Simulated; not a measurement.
# Sr2SiMgO6, a composed functional: a self-consistent calculation at fixed positions

Program: an electronic-structure code (development build), plane waves with its own PAW datasets. The cell is a known structure type with other elements put in, then strained and with its atoms displaced. It was generated, and needn't be a real material.

## Input

Lengths are in Å, energies in eV and positions fractional. Keys for the starting density, mixing and convergence are left out.

```yaml
crystal:
  lattice:
    - [2.689346, 1.58402, 4.275678]
    - [-2.760154, 1.640612, 4.299334]
    - [0.013606, -3.155796, 4.262852]
  atoms:
    - { symbol: Sr, position: [0.74451, 0.742421, 0.745939] }
    - { symbol: Si, position: [0.503633, 0.495702, 0.503907] }
    - { symbol: Mg, position: [0.003249, 0.995686, 0.006278] }
    - { symbol: O, position: [0.69583, 0.258861, 0.783082] }
    - { symbol: O, position: [0.782303, 0.691417, 0.246256] }
    - { symbol: O, position: [0.254487, 0.792358, 0.686934] }
    - { symbol: O, position: [0.221381, 0.319883, 0.725654] }
    - { symbol: O, position: [0.723601, 0.208373, 0.32501] }
    - { symbol: O, position: [0.321423, 0.720015, 0.218001] }
    - { symbol: Sr, position: [0.249671, 0.253069, 0.251855] }
kpoints:
  mp_grid: { grid: [2, 2, 2], shift: [0, 0, 0] }
magnetization:
  spin_polarized: false
scf:
  occupations: { method: fermi_dirac }
hamiltonian:
  pseudopotentials: { kind: paw }
  xc: { preset: r2scan0, exx: 0.378 }
basis:
  ecutwfc: 500
```

## Result

The hybrid ran on the mesh above. Its free energy and density were then corrected to a 4×4×4 mesh, by adding the change that an r2SCAN run showed between the two meshes.

- Free energy: -13090.5481 eV per cell, -1309.0548 eV per atom (its zero depends on the PAW datasets)
- Valence electrons: 70
- k-points at the start of the run: 8
- Spin: not polarised

Electrons near each atom are the smooth valence density's integral over a sphere (radii in Å: Sr 1.40, Si 1.40, Mg 1.40, O 0.95). The spheres may overlap, only waves up to 11 Å⁻¹ are summed, and the values aren't ionic charges.

| Atom | Electrons |
|---|---|
| Sr 1 | 8.13 |
| Si 2 | 5.93 |
| Mg 3 | 9.89 |
| O 4 | 5.76 |
| O 5 | 5.73 |
| O 6 | 5.76 |
| O 7 | 5.77 |
| O 8 | 5.77 |
| O 9 | 5.74 |
| Sr 10 | 8.12 |

Long-wave Fourier components of the smooth valence density, as its integral over the cell times exp(-iG·r), in electrons:

| h k l | d, Å | Re | Im |
|---|---|---|---|
| 0 1 0 | 4.493 | 3.07 | 0.21 |
| 0 0 1 | 4.454 | 2.95 | -0.11 |
| 1 0 0 | 4.401 | 2.92 | -0.01 |
| 1 1 1 | 4.279 | 4.08 | -0.25 |
| 1 1 0 | 3.846 | 6.92 | 0.92 |
| 1 0 1 | 3.807 | 6.97 | 0.81 |
| 0 1 1 | 3.791 | 6.64 | 1.17 |
| 0 1 -1 | 2.770 | 6.40 | 1.16 |
| 1 -1 0 | 2.724 | 6.98 | 0.13 |
| 1 0 -1 | 2.721 | 6.96 | -0.07 |
| 1 2 1 | 2.679 | 8.32 | 0.82 |
| 1 1 2 | 2.650 | 7.87 | 0.99 |
| 2 1 1 | 2.646 | 7.62 | 1.01 |
| 1 1 -1 | 2.348 | 5.94 | -0.47 |

This state isn't known to be the ground state.
